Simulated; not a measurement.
# Ca2IHg, r2SCAN: a self-consistent calculation at fixed positions

Program: an electronic-structure code (development build), plane waves with its own PAW datasets. The cell is a known structure type with other elements put in, at an estimated volume. It was generated, and needn't be a real material.

## Input

Lengths are in Å, energies in eV and positions fractional. Keys for the starting density, mixing and convergence are left out.

```yaml
crystal:
  lattice:
    - [4.377145, 0.0, 0.0]
    - [-2.188573, 3.790719, 0.0]
    - [-2.188573, 1.263573, 7.511902]
  atoms:
    - { symbol: Ca, position: [0.2297, 0.7703, 0.6891] }
    - { symbol: Ca, position: [0.7703, 0.2297, 0.3109] }
    - { symbol: I, position: [0.0, 0.0, 0.0] }
    - { symbol: Hg, position: [0.5, 0.5, 0.5] }
kpoints:
  mp_grid: { grid: [5, 5, 3], shift: [0.0, 0.0, 0.5] }
magnetization:
  spin_polarized: false
scf:
  occupations: { method: fermi_dirac }
  lower_state_search: "off"
hamiltonian:
  pseudopotentials: { kind: paw }
  xc: r2scan
basis:
  ecutwfc: 500
```

## Result

- Free energy: -25002.3501 eV per cell, -6250.5875 eV per atom (its zero depends on the PAW datasets)
- Energy extrapolated to zero smearing: -25002.2901 eV per cell
- Valence electrons: 57
- k-points at the start of the run: 24
- Spin: not polarised

Electrons near each atom are the smooth valence density's integral over a sphere (radii in Å: Ca 1.40, I 1.40, Hg 1.40). The spheres may overlap, only waves up to 11 Å⁻¹ are summed, and the values aren't ionic charges.

| Atom | Electrons |
|---|---|
| Ca 1 | 8.45 |
| Ca 2 | 8.45 |
| I 3 | 15.13 |
| Hg 4 | 18.82 |

Long-wave Fourier components of the smooth valence density, as its integral over the cell times exp(-iG·r), in electrons:

| h k l | d, Å | Re | Im |
|---|---|---|---|
| 0 0 1 | 7.512 | -9.67 | 0.00 |
| 0 0 2 | 3.756 | 17.3 | 0.00 |
| 1 0 0 | 3.738 | -0.97 | 0.00 |
| 1 -1 -1 | 3.738 | -0.97 | 0.00 |
| 0 1 0 | 3.738 | -0.97 | 0.00 |
| 0 1 1 | 3.593 | 13.6 | 0.00 |
| 1 -1 0 | 3.593 | 13.6 | 0.00 |
| 1 0 -1 | 3.593 | 13.6 | 0.00 |
| 0 1 -1 | 3.145 | 33.5 | 0.00 |
| 1 -1 -2 | 3.145 | 33.5 | 0.00 |
| 1 0 1 | 3.145 | 33.5 | 0.00 |
| 0 1 2 | 2.901 | 4.21 | 0.00 |
| 1 -1 1 | 2.901 | 4.21 | 0.00 |
| 1 0 -2 | 2.901 | 4.21 | 0.00 |

This state isn't known to be the ground state.
